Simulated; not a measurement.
# SnAsLi, PBE: a self-consistent calculation at fixed positions

Program: an electronic-structure code (development build), plane waves with its own PAW datasets. The cell is a known structure type with other elements put in, then strained and with its atoms displaced. It was generated, and needn't be a real material.

## Input

Lengths are in Å, energies in eV and positions fractional. Keys for the starting density, mixing and convergence are left out.

```yaml
crystal:
  lattice:
    - [0.006632, 3.127061, 3.17963]
    - [3.155203, 0.012227, 3.174035]
    - [3.155469, 3.121733, 0.011961]
  atoms:
    - { symbol: Sn, position: [0.935418, 0.957896, 0.078744] }
    - { symbol: As, position: [0.784383, 0.764271, 0.736706] }
    - { symbol: Li, position: [0.423871, 0.432699, 0.619242] }
kpoints:
  mp_grid: { grid: [5, 5, 5], shift: [0.5, 0.0, 0.5] }
magnetization:
  spin_polarized: false
scf:
  occupations: { method: fermi_dirac }
  lower_state_search: "off"
hamiltonian:
  pseudopotentials: { kind: paw }
  xc: pbe
basis:
  ecutwfc: 420
```

## Result

- Free energy: -11084.6245 eV per cell, -3694.8748 eV per atom (its zero depends on the PAW datasets)
- Energy extrapolated to zero smearing: -11084.6111 eV per cell
- Valence electrons: 32
- k-points at the start of the run: 63
- Spin: not polarised

Electrons near each atom are the smooth valence density's integral over a sphere (radii in Å: Sn 1.40, As 1.40, Li 1.40). The spheres may overlap, only waves up to 11 Å⁻¹ are summed, and the values aren't ionic charges.

| Atom | Electrons |
|---|---|
| Sn 1 | 12.39 |
| As 2 | 14.31 |
| Li 3 | 2.88 |

Long-wave Fourier components of the smooth valence density, as its integral over the cell times exp(-iG·r), in electrons:

| h k l | d, Å | Re | Im |
|---|---|---|---|
| 1 1 1 | 3.646 | 4.76 | -9.70 |
| 1 0 0 | 3.635 | 9.29 | 13.8 |
| 0 0 1 | 3.627 | 5.81 | 8.20 |
| 0 1 0 | 3.627 | 8.25 | 12.8 |
| 1 1 0 | 3.171 | -2.11 | 9.94 |
| 0 1 1 | 3.152 | -0.39 | -2.48 |
| 1 0 1 | 3.118 | -0.08 | 0.12 |
| 1 2 1 | 2.238 | 14.4 | 0.98 |
| 1 0 -1 | 2.233 | 11.8 | 3.84 |
| 2 1 1 | 2.229 | 13.5 | 0.85 |
| 1 1 2 | 2.219 | 14.8 | -3.85 |
| 0 1 -1 | 2.217 | 12.7 | 4.18 |
| 1 -1 0 | 2.214 | 15.2 | -0.06 |
| 2 2 1 | 1.913 | 6.03 | 8.26 |

This state isn't known to be the ground state.
